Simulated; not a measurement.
# Cl8Ag4Zn2, PBE: a self-consistent calculation at fixed positions

Program: an electronic-structure code (development build), plane waves with its own PAW datasets. The cell is a known structure type with other elements put in, at an estimated volume. It was generated, and needn't be a real material.

## Input

Lengths are in Å, energies in eV and positions fractional. Keys for the starting density, mixing and convergence are left out.

```yaml
crystal:
  lattice:
    - [0.0, 5.318479, 5.318479]
    - [5.318479, 0.0, 5.318479]
    - [5.318479, 5.318479, 0.0]
  atoms:
    - { symbol: Cl, position: [0.25286, 0.25286, 0.25286] }
    - { symbol: Cl, position: [0.25858, 0.74714, 0.74714] }
    - { symbol: Cl, position: [0.25286, 0.25286, 0.74142] }
    - { symbol: Cl, position: [0.74714, 0.25858, 0.74714] }
    - { symbol: Cl, position: [0.74142, 0.25286, 0.25286] }
    - { symbol: Cl, position: [0.74714, 0.74714, 0.74714] }
    - { symbol: Cl, position: [0.25286, 0.74142, 0.25286] }
    - { symbol: Cl, position: [0.74714, 0.74714, 0.25858] }
    - { symbol: Ag, position: [0.5, 0.5, 0.5] }
    - { symbol: Ag, position: [0.0, 0.5, 0.5] }
    - { symbol: Ag, position: [0.5, 0.5, 0.0] }
    - { symbol: Ag, position: [0.5, 0.0, 0.5] }
    - { symbol: Zn, position: [0.125, 0.125, 0.125] }
    - { symbol: Zn, position: [0.875, 0.875, 0.875] }
kpoints:
  mp_grid: { grid: [3, 3, 3], shift: [0.0, 0.0, 0.0] }
magnetization:
  spin_polarized: false
scf:
  occupations: { method: fermi_dirac }
  lower_state_search: "off"
hamiltonian:
  pseudopotentials: { kind: paw }
  xc: pbe
basis:
  ecutwfc: 420
```

## Result

- Free energy: -45645.5198 eV per cell, -3260.3943 eV per atom (its zero depends on the PAW datasets)
- Energy extrapolated to zero smearing: -45645.5197 eV per cell
- Valence electrons: 156
- k-points at the start of the run: 4
- Spin: not polarised

Electrons near each atom are the smooth valence density's integral over a sphere (radii in Å: Cl 1.28, Ag 1.40, Zn 1.40). The spheres may overlap, only waves up to 11 Å⁻¹ are summed, and the values aren't ionic charges.

| Atom | Electrons |
|---|---|
| Cl 1 | 6.27 |
| Cl 2 | 6.27 |
| Cl 3 | 6.27 |
| Cl 4 | 6.27 |
| Cl 5 | 6.27 |
| Cl 6 | 6.27 |
| Cl 7 | 6.27 |
| Cl 8 | 6.27 |
| Ag 9 | 17.98 |
| Ag 10 | 17.98 |
| Ag 11 | 17.98 |
| Ag 12 | 17.98 |
| Zn 13 | 11.18 |
| Zn 14 | 11.18 |

Long-wave Fourier components of the smooth valence density, as its integral over the cell times exp(-iG·r), in electrons:

| h k l | d, Å | Re | Im |
|---|---|---|---|
| 0 0 1 | 6.141 | -20.2 | 0.00 |
| 0 1 0 | 6.141 | -20.2 | 0.00 |
| 1 0 0 | 6.141 | -20.2 | 0.00 |
| 1 1 1 | 6.141 | 20.2 | 0.00 |
| 1 2 1 | 3.761 | -18.4 | 0.00 |
| 2 1 1 | 3.761 | -18.4 | 0.00 |
| 0 1 -1 | 3.761 | 18.4 | 0.00 |
| 1 0 -1 | 3.761 | 18.4 | 0.00 |
| 1 1 2 | 3.761 | -18.4 | 0.00 |
| 1 -1 0 | 3.761 | 18.4 | 0.00 |
| 0 1 2 | 3.207 | -38.5 | 0.00 |
| 0 2 1 | 3.207 | -38.5 | 0.00 |
| 1 0 2 | 3.207 | -38.5 | 0.00 |
| 1 2 0 | 3.207 | -38.5 | 0.00 |

This state isn't known to be the ground state.
